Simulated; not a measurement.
# Au2Rb2I6, PBE: a self-consistent calculation at fixed positions

Program: an electronic-structure code (development build), plane waves with its own PAW datasets. The cell is strained, with displaced atoms. It was generated, and needn't be a real material.

## Input

Lengths are in Å, energies in eV and positions fractional. Keys for the starting density, mixing and convergence are left out.

```yaml
crystal:
  lattice:
    - [3.326741, 3.912673, 5.824039]
    - [3.326656, -3.91362, 5.824724]
    - [8.609835, 9.4e-05, -0.000705]
  atoms:
    - { symbol: Au, position: [0.971444, 0.012331, 0.000775] }
    - { symbol: Au, position: [0.482127, 0.529137, 0.496543] }
    - { symbol: Rb, position: [0.748558, 0.749645, 0.763435] }
    - { symbol: Rb, position: [0.283098, 0.245, 0.206802] }
    - { symbol: I, position: [0.239876, 0.781298, 0.204947] }
    - { symbol: I, position: [0.207002, 0.728506, 0.815328] }
    - { symbol: I, position: [0.716419, 0.18847, 0.815023] }
    - { symbol: I, position: [0.829207, 0.228812, 0.186216] }
    - { symbol: I, position: [0.733629, 0.689977, 0.361176] }
    - { symbol: I, position: [0.284621, 0.284092, 0.645785] }
kpoints:
  mp_grid: { grid: [3, 3, 3], shift: [0.5, 0.5, 0.0] }
magnetization:
  spin_polarized: false
scf:
  occupations: { method: fermi_dirac }
  lower_state_search: "off"
hamiltonian:
  pseudopotentials: { kind: paw }
  xc: pbe
basis:
  ecutwfc: 420
```

## Result

- Free energy: -77916.3322 eV per cell, -7791.6332 eV per atom (its zero depends on the PAW datasets)
- Energy extrapolated to zero smearing: -77916.3286 eV per cell
- Valence electrons: 158
- k-points at the start of the run: 14
- Spin: not polarised

Electrons near each atom are the smooth valence density's integral over a sphere (radii in Å: Au 1.40, Rb 1.40, I 1.40). The spheres may overlap, only waves up to 11 Å⁻¹ are summed, and the values aren't ionic charges.

| Atom | Electrons |
|---|---|
| Au 1 | 18.09 |
| Au 2 | 17.93 |
| Rb 3 | 7.44 |
| Rb 4 | 7.44 |
| I 5 | 15.08 |
| I 6 | 15.10 |
| I 7 | 15.15 |
| I 8 | 15.27 |
| I 9 | 15.20 |
| I 10 | 15.13 |

Long-wave Fourier components of the smooth valence density, as the integral over the cell of the density times exp(-iG·r), in electrons:

| h k l | d, Å | Re | Im |
|---|---|---|---|
| 0 0 1 | 7.477 | 5.92 | -0.49 |
| 0 1 0 | 6.497 | 0.19 | 1.87 |
| 1 0 0 | 6.496 | 2.38 | -0.04 |
| 1 1 1 | 6.377 | 5.26 | 2.39 |
| 1 1 0 | 5.825 | 46.2 | 7.83 |
| 0 1 1 | 5.755 | 48.4 | -6.38 |
| 1 0 1 | 5.755 | 44.7 | -2.36 |
| 0 1 -1 | 4.345 | 29.3 | -6.50 |
| 1 0 -1 | 4.345 | 28.1 | 9.14 |
| 1 1 2 | 4.245 | 8.83 | -1.03 |
| 1 -1 0 | 3.913 | 15.8 | 7.65 |
| 1 2 1 | 3.882 | 12.2 | -2.31 |
| 2 1 1 | 3.881 | 13.2 | -4.47 |
| 1 1 -1 | 3.776 | 50.8 | 9.25 |

This state isn't known to be the ground state.
